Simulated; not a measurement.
# Rb4Mn2Na2O8, PBE: a self-consistent calculation at fixed positions

Program: an electronic-structure code (development build), plane waves with its own PAW datasets. The cell is strained, with displaced atoms. It was generated, and needn't be a real material.

## Input

Lengths are in Å, energies in eV and positions fractional. Keys for the starting density, mixing and convergence are left out.

```yaml
crystal:
  lattice:
    - [6.099723, 0.0348, 0.004854]
    - [0.035238, 6.236645, -0.014935]
    - [-0.311447, -0.021649, 8.207269]
  atoms:
    - { symbol: Rb, position: [0.2959, 0.238312, 0.502324] }
    - { symbol: Rb, position: [0.672946, 0.734358, 0.486543] }
    - { symbol: Rb, position: [0.860839, 0.238683, 0.830838] }
    - { symbol: Rb, position: [0.149637, 0.767047, 0.183075] }
    - { symbol: Mn, position: [0.792725, 0.26712, 0.259587] }
    - { symbol: Mn, position: [0.231784, 0.748308, 0.74901] }
    - { symbol: Na, position: [0.37339, 0.256103, 0.020382] }
    - { symbol: Na, position: [0.632249, 0.756881, 0.975032] }
    - { symbol: O, position: [0.791232, 0.232543, 0.449859] }
    - { symbol: O, position: [0.209292, 0.749994, 0.530808] }
    - { symbol: O, position: [0.043395, 0.270617, 0.187837] }
    - { symbol: O, position: [0.945263, 0.743542, 0.817856] }
    - { symbol: O, position: [0.64418, 0.039927, 0.187141] }
    - { symbol: O, position: [0.348252, 0.527253, 0.815261] }
    - { symbol: O, position: [0.355367, 0.967779, 0.823329] }
    - { symbol: O, position: [0.641996, 0.473037, 0.182035] }
kpoints:
  mp_grid: { grid: [3, 3, 3], shift: [0.5, 0.0, 0.0] }
magnetization:
  spin_polarized: false
scf:
  occupations: { method: fermi_dirac }
  lower_state_search: "off"
hamiltonian:
  pseudopotentials: { kind: paw }
  xc: pbe
basis:
  ecutwfc: 420
```

## Result

- Free energy: -28385.0244 eV per cell, -1774.0640 eV per atom (its zero depends on the PAW datasets)
- Energy extrapolated to zero smearing: -28384.7681 eV per cell
- Valence electrons: 132
- k-points at the start of the run: 14
- Spin: not polarised

Electrons near each atom are the smooth valence density's integral over a sphere (radii in Å: Rb 1.40, Mn 1.40, Na 1.40, O 0.95). The spheres may overlap, only waves up to 11 Å⁻¹ are summed, and the values aren't ionic charges.

| Atom | Electrons |
|---|---|
| Rb 1 | 7.46 |
| Rb 2 | 7.46 |
| Rb 3 | 7.44 |
| Rb 4 | 7.45 |
| Mn 5 | 17.67 |
| Mn 6 | 16.87 |
| Na 7 | 8.31 |
| Na 8 | 8.32 |
| O 9 | 5.76 |
| O 10 | 5.58 |
| O 11 | 5.69 |
| O 12 | 5.55 |
| O 13 | 5.60 |
| O 14 | 5.71 |
| O 15 | 5.68 |
| O 16 | 5.67 |

Long-wave Fourier components of the smooth valence density, as its integral over the cell times exp(-iG·r), in electrons:

| h k l | d, Å | Re | Im |
|---|---|---|---|
| 0 0 1 | 8.207 | 10.1 | -1.48 |
| 0 1 0 | 6.236 | -0.87 | 0.02 |
| 1 0 0 | 6.095 | -2.73 | -0.83 |
| 1 0 -1 | 4.983 | -36.8 | 2.06 |
| 0 1 -1 | 4.977 | 32.2 | -1.21 |
| 0 1 1 | 4.954 | -32.4 | 1.32 |
| 1 0 1 | 4.809 | 23.6 | -1.10 |
| 1 1 0 | 4.383 | 21.1 | -3.78 |
| 1 -1 0 | 4.335 | -21.8 | 1.83 |
| 0 0 2 | 4.104 | -16.9 | 4.76 |
| 1 1 -1 | 3.916 | -0.85 | 2.19 |
| 1 -1 -1 | 3.870 | 3.70 | -1.72 |
| 1 1 1 | 3.819 | -13.9 | 1.25 |
| 1 -1 1 | 3.797 | 9.51 | 0.63 |

This state isn't known to be the ground state.
